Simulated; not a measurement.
# K4H4O4, r2SCAN: a self-consistent calculation at fixed positions

Program: an electronic-structure code (development build), plane waves with its own PAW datasets. The cell is disordered. It was generated, and needn't be a real material.

## Input

Lengths are in Å, energies in eV and positions fractional. Keys for the starting density, mixing and convergence are left out.

```yaml
crystal:
  lattice:
    - [4.567717, 0.702761, -0.684514]
    - [-0.138694, 5.313368, -0.982465]
    - [-0.210427, -0.061937, 7.28172]
  atoms:
    - { symbol: K, position: [0.621901, 0.48663, 0.380753] }
    - { symbol: K, position: [0.719903, 0.94974, 0.844502] }
    - { symbol: K, position: [0.237444, 0.476377, 0.722964] }
    - { symbol: K, position: [0.055927, 0.941818, 0.443252] }
    - { symbol: H, position: [0.734646, 0.51059, 0.81732] }
    - { symbol: H, position: [0.738288, 0.272239, 0.098274] }
    - { symbol: H, position: [0.817828, 0.692477, 0.177997] }
    - { symbol: H, position: [0.110201, 0.253867, 0.279448] }
    - { symbol: O, position: [0.544416, 0.062885, 0.169551] }
    - { symbol: O, position: [0.073872, 0.510104, 0.235351] }
    - { symbol: O, position: [0.072626, 0.289128, 0.03016] }
    - { symbol: O, position: [0.266827, 0.560183, 0.075095] }
kpoints:
  mp_grid: { grid: [4, 4, 3], shift: [0.0, 0.5, 0.0] }
magnetization:
  spin_polarized: false
scf:
  occupations: { method: fermi_dirac }
  lower_state_search: "off"
hamiltonian:
  pseudopotentials: { kind: paw }
  xc: r2scan
basis:
  ecutwfc: 500
```

## Result

- Free energy: -8490.7628 eV per cell, -707.5636 eV per atom (its zero depends on the PAW datasets)
- Energy extrapolated to zero smearing: -8490.7028 eV per cell
- Valence electrons: 64
- k-points at the start of the run: 24
- Spin: not polarised

Electrons near each atom are the smooth valence density's integral over a sphere (radii in Å: K 1.40, H 0.66, O 0.95). The spheres may overlap, only waves up to 11 Å⁻¹ are summed, and the values aren't ionic charges.

| Atom | Electrons |
|---|---|
| K 1 | 7.98 |
| K 2 | 7.91 |
| K 3 | 7.92 |
| K 4 | 7.92 |
| H 5 | 0.62 |
| H 6 | 0.47 |
| H 7 | 0.49 |
| H 8 | 0.55 |
| O 9 | 5.39 |
| O 10 | 5.54 |
| O 11 | 5.40 |
| O 12 | 5.44 |

Long-wave Fourier components of the smooth valence density, as the integral over the cell of the density times exp(-iG·r), in electrons:

| h k l | d, Å | Re | Im |
|---|---|---|---|
| 0 0 1 | 7.070 | 5.74 | -9.80 |
| 0 1 0 | 5.269 | -8.94 | -2.95 |
| 0 1 -1 | 4.611 | 2.10 | -8.39 |
| 1 0 0 | 4.566 | 5.09 | -4.11 |
| 1 0 -1 | 4.133 | -0.26 | -0.54 |
| 0 1 1 | 3.922 | -2.76 | -1.23 |
| 1 1 0 | 3.676 | -3.06 | 11.8 |
| 1 1 -1 | 3.637 | -7.54 | 7.10 |
| 1 0 1 | 3.594 | -1.97 | -2.48 |
| 0 0 2 | 3.535 | -4.34 | 2.27 |
| 1 -1 0 | 3.262 | -0.02 | 12.4 |
| 0 1 -2 | 3.193 | 9.88 | -5.79 |
| 1 0 -2 | 3.027 | 16.2 | -2.36 |
| 1 1 1 | 2.982 | -15.7 | 4.64 |

This state isn't known to be the ground state.
